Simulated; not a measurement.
# Gd2Nb2Cd2Se6, r2SCAN: a self-consistent calculation at fixed positions

Program: an electronic-structure code (development build), plane waves with its own PAW datasets. The cell is disordered. It was generated, and needn't be a real material.

## Input

Lengths are in Å, energies in eV and positions fractional. Keys for the starting density, mixing and convergence are left out.

```yaml
crystal:
  lattice:
    - [6.914265, -0.324151, -0.228633]
    - [-1.126984, 6.980179, 1.516932]
    - [0.439856, 0.828102, 7.499828]
  atoms:
    - { symbol: Gd, position: [0.331308, 0.335303, 0.93116] }
    - { symbol: Gd, position: [0.596903, 0.424853, 0.461326] }
    - { symbol: Nb, position: [0.722155, 0.760344, 0.722363] }
    - { symbol: Nb, position: [0.369845, 0.972783, 0.361398] }
    - { symbol: Cd, position: [0.977573, 0.884131, 0.153015] }
    - { symbol: Cd, position: [0.06986, 0.558801, 0.577585] }
    - { symbol: Se, position: [0.816858, 0.108558, 0.358322] }
    - { symbol: Se, position: [0.136091, 0.178152, 0.559647] }
    - { symbol: Se, position: [0.864253, 0.174778, 0.833564] }
    - { symbol: Se, position: [0.257308, 0.593373, 0.205623] }
    - { symbol: Se, position: [0.493858, 0.933939, 0.95896] }
    - { symbol: Se, position: [0.137958, 0.771115, 0.851129] }
kpoints:
  mp_grid: { grid: [3, 3, 3], shift: [0.5, 0.0, 0.5] }
magnetization:
  spin_polarized: false
scf:
  occupations: { method: cold, width: 0.144 }
  lower_state_search: standard
hamiltonian:
  pseudopotentials: { kind: paw }
  xc: r2scan
basis:
  ecutwfc: 500
```

## Result

- Free energy: -77206.0025 eV per cell, -6433.8335 eV per atom (its zero depends on the PAW datasets)
- Energy extrapolated to zero smearing: -77206.0558 eV per cell
- Valence electrons: 198
- k-points at the start of the run: 14
- Spin: not polarised

Electrons near each atom are the smooth valence density's integral over a sphere (radii in Å: Gd 1.40, Nb 1.40, Cd 1.40, Se 1.40). The spheres may overlap, only waves up to 11 Å⁻¹ are summed, and the values aren't ionic charges.

| Atom | Electrons |
|---|---|
| Gd 1 | 15.72 |
| Gd 2 | 15.72 |
| Nb 3 | 10.81 |
| Nb 4 | 10.84 |
| Cd 5 | 18.61 |
| Cd 6 | 18.64 |
| Se 7 | 14.86 |
| Se 8 | 14.89 |
| Se 9 | 14.92 |
| Se 10 | 14.89 |
| Se 11 | 14.85 |
| Se 12 | 14.88 |

Long-wave Fourier components of the smooth valence density, as its integral over the cell times exp(-iG·r), in electrons:

| h k l | d, Å | Re | Im |
|---|---|---|---|
| 0 0 1 | 7.170 | -4.58 | 7.04 |
| 1 0 0 | 6.747 | 23.9 | -20.1 |
| 0 1 0 | 6.711 | 13.9 | 4.10 |
| 0 1 1 | 5.921 | 27.2 | 9.81 |
| 1 -1 0 | 5.404 | -4.49 | 12.3 |
| 1 0 1 | 5.149 | -12.6 | -4.37 |
| 1 -1 -1 | 4.753 | 2.35 | 6.55 |
| 1 0 -1 | 4.707 | -7.06 | -19.3 |
| 1 1 0 | 4.300 | 18.1 | 27.8 |
| 0 1 -1 | 4.272 | 15.9 | 27.9 |
| 1 1 1 | 4.200 | 15.2 | -4.84 |
| 1 -1 1 | 3.980 | -1.38 | 4.16 |
| 0 1 2 | 3.682 | 14.7 | -4.11 |
| 0 0 2 | 3.585 | 9.69 | 18.5 |

This state isn't known to be the ground state.
